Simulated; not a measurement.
# DyO6ReBa2, PBE: a self-consistent calculation at fixed positions

Program: an electronic-structure code (development build), plane waves with its own PAW datasets. The cell is disordered. It was generated, and needn't be a real material.

## Input

Lengths are in Å, energies in eV and positions fractional. Keys for the starting density, mixing and convergence are left out.

```yaml
crystal:
  lattice:
    - [5.846145, -0.645837, 0.151742]
    - [-0.782601, 6.032898, -2.025508]
    - [0.723845, 0.271265, 4.483574]
  atoms:
    - { symbol: Dy, position: [0.266977, 0.757318, 0.108254] }
    - { symbol: O, position: [0.130485, 0.367718, 0.867506] }
    - { symbol: O, position: [0.043312, 0.972146, 0.939855] }
    - { symbol: O, position: [0.855315, 0.210486, 0.878092] }
    - { symbol: O, position: [0.304635, 0.604144, 0.552096] }
    - { symbol: O, position: [0.683315, 0.411092, 0.980623] }
    - { symbol: O, position: [0.644764, 0.015763, 0.130841] }
    - { symbol: Re, position: [0.381347, 0.161043, 0.60208] }
    - { symbol: Ba, position: [0.914985, 0.362751, 0.419454] }
    - { symbol: Ba, position: [0.71352, 0.838276, 0.542761] }
kpoints:
  mp_grid: { grid: [3, 3, 4], shift: [0.0, 0.5, 0.0] }
magnetization:
  spin_polarized: false
scf:
  occupations: { method: fermi_dirac }
  lower_state_search: "off"
hamiltonian:
  pseudopotentials: { kind: paw }
  xc: pbe
basis:
  ecutwfc: 420
```

## Result

- Free energy: -36764.3838 eV per cell, -3676.4384 eV per atom (its zero depends on the PAW datasets)
- Energy extrapolated to zero smearing: -36763.9071 eV per cell
- Valence electrons: 91
- k-points at the start of the run: 19
- Spin: not polarised

Electrons near each atom are the smooth valence density's integral over a sphere (radii in Å: Dy 1.40, O 0.95, Re 1.40, Ba 1.40). The spheres may overlap, only waves up to 11 Å⁻¹ are summed, and the values aren't ionic charges.

| Atom | Electrons |
|---|---|
| Dy 1 | 17.90 |
| O 2 | 5.55 |
| O 3 | 5.44 |
| O 4 | 5.47 |
| O 5 | 5.56 |
| O 6 | 5.42 |
| O 7 | 5.54 |
| Re 8 | 13.13 |
| Ba 9 | 7.59 |
| Ba 10 | 7.54 |

Long-wave Fourier components of the smooth valence density, as its integral over the cell times exp(-iG·r), in electrons:

| h k l | d, Å | Re | Im |
|---|---|---|---|
| 0 1 0 | 6.048 | 6.19 | -1.36 |
| 1 0 0 | 5.680 | -1.51 | -12.0 |
| 1 -1 0 | 4.612 | -19.4 | 6.96 |
| 0 0 1 | 4.343 | 8.46 | 3.28 |
| 0 1 -1 | 4.023 | -13.3 | 6.84 |
| 1 1 0 | 3.789 | 9.44 | -1.19 |
| 1 -1 1 | 3.736 | -8.58 | 15.9 |
| 1 0 1 | 3.671 | 7.71 | 0.61 |
| 1 0 -1 | 3.265 | 8.73 | -3.36 |
| 0 1 1 | 3.179 | 17.3 | 4.65 |
| 0 2 0 | 3.024 | -10.6 | 3.14 |
| 1 1 -1 | 2.963 | 22.7 | 3.57 |
| 1 -2 0 | 2.915 | 11.3 | 2.47 |
| 1 -2 1 | 2.842 | 0.44 | 21.7 |

This state isn't known to be the ground state.
